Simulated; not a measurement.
# Hg2Sc2, a composed functional: a self-consistent calculation at fixed positions

Program: an electronic-structure code (development build), plane waves with its own PAW datasets. The cell is a known structure type with other elements put in, at an estimated volume. It was generated, and needn't be a real material.

## Input

Lengths are in Å, energies in eV and positions fractional. Keys for the starting density, mixing and convergence are left out.

```yaml
crystal:
  lattice:
    - [0.0, 3.759279, 3.759279]
    - [3.759279, 0.0, 3.759279]
    - [3.759279, 3.759279, 0.0]
  atoms:
    - { symbol: Hg, position: [0.5, 0.5, 0.5] }
    - { symbol: Hg, position: [0.75, 0.75, 0.75] }
    - { symbol: Sc, position: [0.0, 0.0, 0.0] }
    - { symbol: Sc, position: [0.25, 0.25, 0.25] }
kpoints:
  mp_grid: { grid: [4, 4, 4], shift: [0.0, 0.0, 0.0] }
magnetization:
  spin_polarized: false
scf:
  occupations: { method: fermi_dirac }
  lower_state_search: "off"
hamiltonian:
  pseudopotentials: { kind: paw }
  xc: { exchange: { rpw86: 0.43, pbe: 0.57 }, correlation: pbe }
basis:
  ecutwfc: 420
```

## Result

- Free energy: -31985.3214 eV per cell, -7996.3303 eV per atom (its zero depends on the PAW datasets)
- Energy extrapolated to zero smearing: -31985.2220 eV per cell
- Valence electrons: 62
- k-points at the start of the run: 8
- Spin: not polarised

Electrons near each atom are the smooth valence density's integral over a sphere (radii in Å: Hg 1.40, Sc 1.40). The spheres may overlap, only waves up to 11 Å⁻¹ are summed, and the values aren't ionic charges.

| Atom | Electrons |
|---|---|
| Hg 1 | 18.51 |
| Hg 2 | 18.51 |
| Sc 3 | 9.33 |
| Sc 4 | 9.33 |

Long-wave Fourier components of the smooth valence density, as its integral over the cell times exp(-iG·r), in electrons:

| h k l | d, Å | Re | Im |
|---|---|---|---|
| 0 1 0 | 4.341 | -7.75 | 7.75 |
| 1 0 0 | 4.341 | -7.75 | 7.75 |
| 1 1 1 | 4.341 | -7.75 | -7.75 |
| 0 0 1 | 4.341 | -7.75 | 7.75 |
| 1 2 1 | 2.658 | 33.5 | 0.00 |
| 1 -1 0 | 2.658 | 33.5 | 0.00 |
| 2 1 1 | 2.658 | 33.5 | 0.00 |
| 0 1 -1 | 2.658 | 33.5 | 0.00 |
| 1 0 -1 | 2.658 | 33.5 | 0.00 |
| 1 1 2 | 2.658 | 33.5 | 0.00 |
| 0 2 1 | 2.267 | -4.43 | -4.43 |
| 1 2 0 | 2.267 | -4.43 | -4.43 |
| 1 -1 1 | 2.267 | -4.43 | 4.43 |
| 1 -1 -1 | 2.267 | -4.43 | -4.43 |

This state isn't known to be the ground state.
